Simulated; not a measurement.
# Ba, PBE: a self-consistent calculation at fixed positions

Program: an electronic-structure code (development build), plane waves with its own PAW datasets. The cell is a known structure type with other elements put in, then strained and with its atoms displaced. It was generated, and needn't be a real material.

## Input

Lengths are in Å, energies in eV and positions fractional. Keys for the starting density, mixing and convergence are left out.

```yaml
crystal:
  lattice:
    - [-2.600649, 2.630005, 2.544776]
    - [2.659668, -2.660961, 2.634751]
    - [2.53806, 2.598372, -2.575732]
  atoms:
    - { symbol: Ba, position: [0.123063, 0.087967, 0.061875] }
kpoints:
  mp_grid: { grid: [5, 5, 5], shift: [0.0, 0.0, 0.5] }
magnetization:
  spin_polarized: false
scf:
  occupations: { method: fermi_dirac }
  lower_state_search: "off"
hamiltonian:
  pseudopotentials: { kind: paw }
  xc: pbe
basis:
  ecutwfc: 420
```

## Result

- Free energy: -5949.5404 eV per cell, -5949.5404 eV per atom (its zero depends on the PAW datasets)
- Energy extrapolated to zero smearing: -5949.5156 eV per cell
- Valence electrons: 10
- k-points at the start of the run: 63
- Spin: not polarised

Electrons near each atom are the smooth valence density's integral over a sphere (radii in Å: Ba 1.40). The spheres may overlap, only waves up to 11 Å⁻¹ are summed, and the values aren't ionic charges.

| Atom | Electrons |
|---|---|
| Ba 1 | 7.30 |

Long-wave Fourier components of the smooth valence density, as its integral over the cell times exp(-iG·r), in electrons:

| h k l | d, Å | Re | Im |
|---|---|---|---|
| 1 -1 0 | 3.730 | 4.54 | -1.02 |
| 0 1 0 | 3.710 | 3.94 | -2.43 |
| 0 1 -1 | 3.700 | 4.56 | -0.75 |
| 1 0 0 | 3.658 | 3.26 | -3.18 |
| 0 0 1 | 3.642 | 4.19 | -1.71 |
| 1 0 -1 | 3.627 | 4.18 | -1.69 |
| 1 -1 1 | 2.614 | 2.17 | -1.51 |
| 1 -1 -1 | 2.598 | 2.57 | 0.44 |
| 1 1 -1 | 2.589 | 1.53 | -2.08 |
| 1 -2 1 | 2.162 | 1.43 | -0.08 |
| 1 -2 0 | 2.160 | 1.35 | 0.47 |
| 0 2 -1 | 2.152 | 1.06 | -0.92 |
| 2 -1 0 | 2.129 | 0.73 | -1.12 |
| 2 -1 -1 | 2.119 | 1.08 | -0.74 |

This state isn't known to be the ground state.
